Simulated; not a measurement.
# Se8Nb4Na4, a composed functional: a self-consistent calculation at fixed positions

Program: an electronic-structure code (development build), plane waves with its own PAW datasets. The cell is disordered. It was generated, and needn't be a real material.

## Input

Lengths are in Å, energies in eV and positions fractional. Keys for the starting density, mixing and convergence are left out.

```yaml
crystal:
  lattice:
    - [7.738925, -0.527495, -0.441054]
    - [-0.796996, 6.846974, 0.993275]
    - [0.445353, 0.464806, 6.779052]
  atoms:
    - { symbol: Se, position: [0.232304, 0.386025, 0.924363] }
    - { symbol: Se, position: [0.222436, 0.549439, 0.224114] }
    - { symbol: Se, position: [0.878212, 0.832577, 0.583584] }
    - { symbol: Se, position: [0.09354, 0.467055, 0.580078] }
    - { symbol: Se, position: [0.052841, 0.660088, 0.855922] }
    - { symbol: Se, position: [0.561566, 0.192736, 0.508799] }
    - { symbol: Se, position: [0.240188, 0.184727, 0.333781] }
    - { symbol: Se, position: [0.822236, 0.523328, 0.382389] }
    - { symbol: Nb, position: [0.633169, 0.904554, 0.852595] }
    - { symbol: Nb, position: [0.549074, 0.478513, 0.117081] }
    - { symbol: Nb, position: [0.823249, 0.175295, 0.235306] }
    - { symbol: Nb, position: [0.462009, 0.539845, 0.584372] }
    - { symbol: Na, position: [0.448062, 0.91488, 0.254275] }
    - { symbol: Na, position: [0.273077, 0.042379, 0.781235] }
    - { symbol: Na, position: [0.045982, 0.870302, 0.174104] }
    - { symbol: Na, position: [0.76729, 0.36213, 0.795091] }
kpoints:
  mp_grid: { grid: [3, 3, 3], shift: [0.5, 0.0, 0.5] }
magnetization:
  spin_polarized: false
scf:
  occupations: { method: methfessel_paxton, width: 0.1033 }
  lower_state_search: "off"
hamiltonian:
  pseudopotentials: { kind: paw }
  xc: { exchange: b88, correlation: vwn5 }
basis:
  ecutwfc: 420
```

## Result

- Free energy: -68595.2294 eV per cell, -4287.2018 eV per atom (its zero depends on the PAW datasets)
- Energy extrapolated to zero smearing: -68595.2293 eV per cell
- Valence electrons: 216
- k-points at the start of the run: 14
- Spin: not polarised

Electrons near each atom are the smooth valence density's integral over a sphere (radii in Å: Se 1.40, Nb 1.40, Na 1.40). The spheres may overlap, only waves up to 11 Å⁻¹ are summed, and the values aren't ionic charges.

| Atom | Electrons |
|---|---|
| Se 1 | 15.21 |
| Se 2 | 15.21 |
| Se 3 | 15.01 |
| Se 4 | 15.22 |
| Se 5 | 15.13 |
| Se 6 | 15.16 |
| Se 7 | 15.10 |
| Se 8 | 15.18 |
| Nb 9 | 11.03 |
| Nb 10 | 11.10 |
| Nb 11 | 11.06 |
| Nb 12 | 11.07 |
| Na 13 | 8.42 |
| Na 14 | 8.33 |
| Na 15 | 8.39 |
| Na 16 | 8.47 |

Long-wave Fourier components of the smooth valence density, as its integral over the cell times exp(-iG·r), in electrons:

| h k l | d, Å | Re | Im |
|---|---|---|---|
| 1 0 0 | 7.622 | 10.0 | -13.4 |
| 0 1 0 | 6.692 | -35.6 | -8.65 |
| 0 0 1 | 6.663 | -19.9 | -7.16 |
| 1 -1 0 | 5.595 | -5.24 | -5.98 |
| 0 1 1 | 5.299 | -12.3 | 8.62 |
| 1 0 1 | 5.129 | -6.44 | -10.9 |
| 1 0 -1 | 4.911 | 6.84 | -22.2 |
| 1 -1 -1 | 4.615 | -0.40 | 19.5 |
| 1 1 0 | 4.606 | -22.7 | 35.5 |
| 0 1 -1 | 4.300 | 12.5 | 10.5 |
| 1 1 1 | 4.128 | -3.39 | -17.1 |
| 1 -1 1 | 4.016 | 0.93 | 13.0 |
| 2 0 0 | 3.811 | -13.7 | -12.8 |
| 2 -1 0 | 3.628 | 13.0 | -19.9 |

This state isn't known to be the ground state.
